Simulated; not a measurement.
# Ba2YbReO6, PBE +U: a self-consistent calculation at fixed positions

Program: an electronic-structure code (development build), plane waves with its own PAW datasets. The cell matches entry 1534227 of the Crystallography Open Database, at 0.984 times its volume per atom.

## Input

Lengths are in Å, energies in eV and positions fractional. Keys for the starting density, mixing and convergence are left out.

```yaml
crystal:
  lattice:
    - [0.0, 4.142296, 4.142296]
    - [4.142296, 0.0, 4.142296]
    - [4.142296, 4.142296, 0.0]
  symmetry: { detect: false, time_reversal: true }
  atoms:
    - { symbol: Ba, position: [0.25, 0.25, 0.25] }
    - { symbol: Ba, position: [0.75, 0.75, 0.75] }
    - { symbol: Yb, position: [0.5, 0.5, 0.5], spin: 1.0 }
    - { symbol: Re, position: [0.0, 0.0, 0.0], spin: 2.0 }
    - { symbol: O, position: [0.75, 0.25, 0.25] }
    - { symbol: O, position: [0.25, 0.75, 0.25] }
    - { symbol: O, position: [0.25, 0.75, 0.75] }
    - { symbol: O, position: [0.75, 0.25, 0.75] }
    - { symbol: O, position: [0.25, 0.25, 0.75] }
    - { symbol: O, position: [0.75, 0.75, 0.25] }
kpoints:
  mp_grid: { grid: [4, 4, 4], shift: [0.0, 0.0, 0.0] }
magnetization:
  spin_polarized: true
  magnetic_field: 11.53
scf:
  occupations: { method: fermi_dirac }
  lower_state_search: standard
hamiltonian:
  pseudopotentials: { kind: paw }
  xc: pbe
  hubbard:
    projectors: all-electron-ortho-atomic
    sites:
      - { species: Re, l: d, u_eff: 1.9 }
      - { species: Yb, l: f, u_eff: 7.01 }
basis:
  ecutwfc: 420
```

## Result

- Free energy: -39973.2828 eV per cell, -3997.3283 eV per atom (its zero depends on the PAW datasets)
- Energy extrapolated to zero smearing: -39973.2304 eV per cell
- Valence electrons: 95
- k-points at the start of the run: 36
- Spin: collinear
- Total spin moment of the cell: about 1.0 μB

Electrons near each atom are the smooth valence density's integral over a sphere (radii in Å: Ba 1.40, Yb 1.40, Re 1.40, O 0.95). The spheres may overlap, only waves up to 11 Å⁻¹ are summed, and the values aren't ionic charges. The spin moments are the program's own, from other spheres that don't overlap.

| Atom | Electrons | Spin moment, μB |
|---|---|---|
| Ba 1 | 7.39 | 0.01 |
| Ba 2 | 7.39 | 0.01 |
| Yb 3 | 22.81 | -0.96 |
| Re 4 | 13.69 | 1.10 |
| O 5 | 5.71 | 0.01 |
| O 6 | 5.71 | 0.01 |
| O 7 | 5.71 | 0.01 |
| O 8 | 5.71 | 0.01 |
| O 9 | 5.71 | 0.01 |
| O 10 | 5.71 | 0.01 |

Long-wave Fourier components of the smooth valence density, as its integral over the cell times exp(-iG·r), in electrons:

| h k l | d, Å | Re | Im |
|---|---|---|---|
| 0 0 1 | 4.783 | -8.76 | 0.00 |
| 0 1 0 | 4.783 | -8.76 | 0.00 |
| 1 0 0 | 4.783 | -8.76 | 0.00 |
| 1 1 1 | 4.783 | -8.76 | 0.00 |
| 0 1 1 | 4.142 | 29.1 | 0.00 |
| 1 0 1 | 4.142 | 29.1 | 0.00 |
| 1 1 0 | 4.142 | 29.1 | 0.00 |
| 0 1 -1 | 2.929 | 21.6 | 0.00 |
| 1 0 -1 | 2.929 | 21.6 | 0.00 |
| 1 1 2 | 2.929 | 21.5 | 0.00 |
| 1 -1 0 | 2.929 | 21.6 | 0.00 |
| 1 2 1 | 2.929 | 21.5 | 0.00 |
| 2 1 1 | 2.929 | 21.5 | 0.00 |
| 0 1 2 | 2.498 | -7.93 | 0.00 |

This state isn't known to be the ground state.
